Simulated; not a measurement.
# KRhZr, PBE: a self-consistent calculation at fixed positions

Program: an electronic-structure code (development build), plane waves with its own PAW datasets. The cell is a known structure type with other elements put in, then strained and with its atoms displaced. It was generated, and needn't be a real material.

## Input

Lengths are in Å, energies in eV and positions fractional. Keys for the starting density, mixing and convergence are left out.

```yaml
crystal:
  lattice:
    - [0.001049, 3.072585, 3.230415]
    - [3.318852, -0.027296, 3.258761]
    - [3.367909, 3.149987, -0.076353]
  atoms:
    - { symbol: K, position: [0.014659, 0.992495, 0.010571] }
    - { symbol: Rh, position: [0.25779, 0.275789, 0.221098] }
    - { symbol: Zr, position: [0.475835, 0.512413, 0.488277] }
kpoints:
  mp_grid: { grid: [5, 5, 5], shift: [0.0, 0.0, 0.5] }
magnetization:
  spin_polarized: false
scf:
  occupations: { method: gaussian, width: 0.0235 }
  lower_state_search: "off"
hamiltonian:
  pseudopotentials: { kind: paw }
  xc: pbe
basis:
  ecutwfc: 420
```

## Result

- Free energy: -12122.2984 eV per cell, -4040.7661 eV per atom (its zero depends on the PAW datasets)
- Energy extrapolated to zero smearing: -12122.2982 eV per cell
- Valence electrons: 38
- k-points at the start of the run: 63
- Spin: not polarised

Electrons near each atom are the smooth valence density's integral over a sphere (radii in Å: K 1.40, Rh 1.40, Zr 1.40). The spheres may overlap, only waves up to 11 Å⁻¹ are summed, and the values aren't ionic charges.

| Atom | Electrons |
|---|---|
| K 1 | 8.18 |
| Rh 2 | 16.36 |
| Zr 3 | 9.96 |

Long-wave Fourier components of the smooth valence density, as its integral over the cell times exp(-iG·r), in electrons:

| h k l | d, Å | Re | Im |
|---|---|---|---|
| 0 0 1 | 3.827 | 0.93 | -13.5 |
| 0 1 0 | 3.753 | -3.35 | -11.6 |
| 1 1 1 | 3.708 | -0.88 | 10.8 |
| 1 0 0 | 3.704 | -1.86 | -14.1 |
| 0 1 1 | 3.342 | 0.36 | -0.34 |
| 1 1 0 | 3.281 | 0.55 | 2.64 |
| 1 0 1 | 3.123 | 0.08 | -0.88 |
| 1 0 -1 | 2.358 | 16.2 | -1.68 |
| 1 2 1 | 2.325 | 16.0 | -1.52 |
| 0 1 -1 | 2.300 | 15.4 | -2.93 |
| 1 1 2 | 2.300 | 15.6 | 1.46 |
| 1 -1 0 | 2.265 | 15.4 | 1.32 |
| 2 1 1 | 2.226 | 14.9 | -0.18 |
| 0 1 2 | 2.022 | -1.56 | 6.08 |

This state isn't known to be the ground state.
